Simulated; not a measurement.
# MgEr, r2SCAN: a self-consistent calculation at fixed positions

Program: an electronic-structure code (development build), plane waves with its own PAW datasets. The cell is a known structure type with other elements put in, at an estimated volume. It was generated, and needn't be a real material.

## Input

Lengths are in Å, energies in eV and positions fractional. Keys for the starting density, mixing and convergence are left out.

```yaml
crystal:
  lattice:
    - [3.710431, 0.0, 0.0]
    - [0.0, 3.710431, 0.0]
    - [0.0, 0.0, 3.710431]
  atoms:
    - { symbol: Mg, position: [0.0, 0.0, 0.0] }
    - { symbol: Er, position: [0.5, 0.5, 0.5] }
kpoints:
  mp_grid: { grid: [5, 5, 5], shift: [0.0, 0.0, 0.0] }
magnetization:
  spin_polarized: false
scf:
  occupations: { method: gaussian, width: 0.0183 }
  lower_state_search: "off"
hamiltonian:
  pseudopotentials: { kind: paw }
  xc: r2scan
basis:
  ecutwfc: 500
```

## Result

- Free energy: -14022.9959 eV per cell, -7011.4980 eV per atom (its zero depends on the PAW datasets)
- Energy extrapolated to zero smearing: -14022.9914 eV per cell
- Valence electrons: 32
- k-points at the start of the run: 10
- Spin: not polarised

Electrons near each atom are the smooth valence density's integral over a sphere (radii in Å: Mg 1.40, Er 1.40). The spheres may overlap, only waves up to 11 Å⁻¹ are summed, and the values aren't ionic charges.

| Atom | Electrons |
|---|---|
| Mg 1 | 9.02 |
| Er 2 | 20.00 |

Long-wave Fourier components of the smooth valence density, as its integral over the cell times exp(-iG·r), in electrons:

| h k l | d, Å | Re | Im |
|---|---|---|---|
| 0 0 1 | 3.710 | -8.56 | 0.00 |
| 0 1 0 | 3.710 | -8.56 | 0.00 |
| 1 0 0 | 3.710 | -8.56 | 0.00 |
| 0 1 1 | 2.624 | 19.9 | 0.00 |
| 0 1 -1 | 2.624 | 19.9 | 0.00 |
| 1 0 1 | 2.624 | 19.9 | 0.00 |
| 1 0 -1 | 2.624 | 19.9 | 0.00 |
| 1 1 0 | 2.624 | 19.9 | 0.00 |
| 1 -1 0 | 2.624 | 19.9 | 0.00 |
| 1 1 1 | 2.142 | -5.22 | 0.00 |
| 1 1 -1 | 2.142 | -5.22 | 0.00 |
| 1 -1 1 | 2.142 | -5.22 | 0.00 |
| 1 -1 -1 | 2.142 | -5.22 | 0.00 |
| 0 0 2 | 1.855 | 14.9 | 0.00 |

A later search on this cell and these settings reached a state 17 meV per atom lower, so the state above isn't the ground state.
